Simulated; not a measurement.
# SbSe4Na3, PBE: a self-consistent calculation at fixed positions

Program: an electronic-structure code (development build), plane waves with its own PAW datasets. The cell is strained, with displaced atoms. It was generated, and needn't be a real material.

## Input

Lengths are in Å, energies in eV and positions fractional. Keys for the starting density, mixing and convergence are left out.

```yaml
crystal:
  lattice:
    - [-3.703957, 3.680709, 3.683666]
    - [3.667861, -3.670067, 3.636928]
    - [3.709885, 3.675995, -3.673024]
  atoms:
    - { symbol: Sb, position: [0.980037, 0.000296, 0.997578] }
    - { symbol: Se, position: [0.363593, 0.375343, 0.359154] }
    - { symbol: Se, position: [0.615814, 0.992576, 0.007234] }
    - { symbol: Se, position: [0.001358, 0.999898, 0.611089] }
    - { symbol: Se, position: [0.017971, 0.639724, 0.01299] }
    - { symbol: Na, position: [0.993798, 0.514624, 0.486491] }
    - { symbol: Na, position: [0.520712, 0.026888, 0.522167] }
    - { symbol: Na, position: [0.48083, 0.489239, 0.988059] }
kpoints:
  mp_grid: { grid: [4, 4, 4], shift: [0.0, 0.5, 0.5] }
magnetization:
  spin_polarized: false
scf:
  occupations: { method: fermi_dirac }
  lower_state_search: "off"
hamiltonian:
  pseudopotentials: { kind: paw }
  xc: pbe
basis:
  ecutwfc: 420
```

## Result

- Free energy: -32825.2937 eV per cell, -4103.1617 eV per atom (its zero depends on the PAW datasets)
- Energy extrapolated to zero smearing: -32825.2937 eV per cell
- Valence electrons: 106
- k-points at the start of the run: 32
- Spin: not polarised

Electrons near each atom are the smooth valence density's integral over a sphere (radii in Å: Sb 1.40, Se 1.40, Na 1.40). The spheres may overlap, only waves up to 11 Å⁻¹ are summed, and the values aren't ionic charges.

| Atom | Electrons |
|---|---|
| Sb 1 | 13.41 |
| Se 2 | 15.13 |
| Se 3 | 15.14 |
| Se 4 | 15.03 |
| Se 5 | 15.09 |
| Na 6 | 8.22 |
| Na 7 | 8.21 |
| Na 8 | 8.22 |

Long-wave Fourier components of the smooth valence density, as the integral over the cell of the density times exp(-iG·r), in electrons:

| h k l | d, Å | Re | Im |
|---|---|---|---|
| 1 0 -1 | 5.222 | 10.5 | 0.48 |
| 0 0 1 | 5.213 | 12.6 | -2.40 |
| 1 -1 0 | 5.205 | 12.0 | 1.61 |
| 1 0 0 | 5.197 | 12.5 | -1.09 |
| 0 1 -1 | 5.181 | 11.4 | -0.45 |
| 0 1 0 | 5.171 | 13.2 | 0.40 |
| 1 -1 -1 | 3.689 | -3.76 | 2.65 |
| 1 -1 1 | 3.678 | -2.98 | 2.28 |
| 1 1 -1 | 3.660 | -4.42 | 0.49 |
| 1 0 -2 | 3.017 | -0.44 | 25.9 |
| 2 -1 -1 | 3.016 | -2.57 | -23.1 |
| 2 -1 0 | 3.009 | -1.57 | -27.4 |
| 2 0 -1 | 3.007 | -1.48 | -23.5 |
| 0 1 -2 | 3.006 | 0.79 | 31.4 |

This state isn't known to be the ground state.
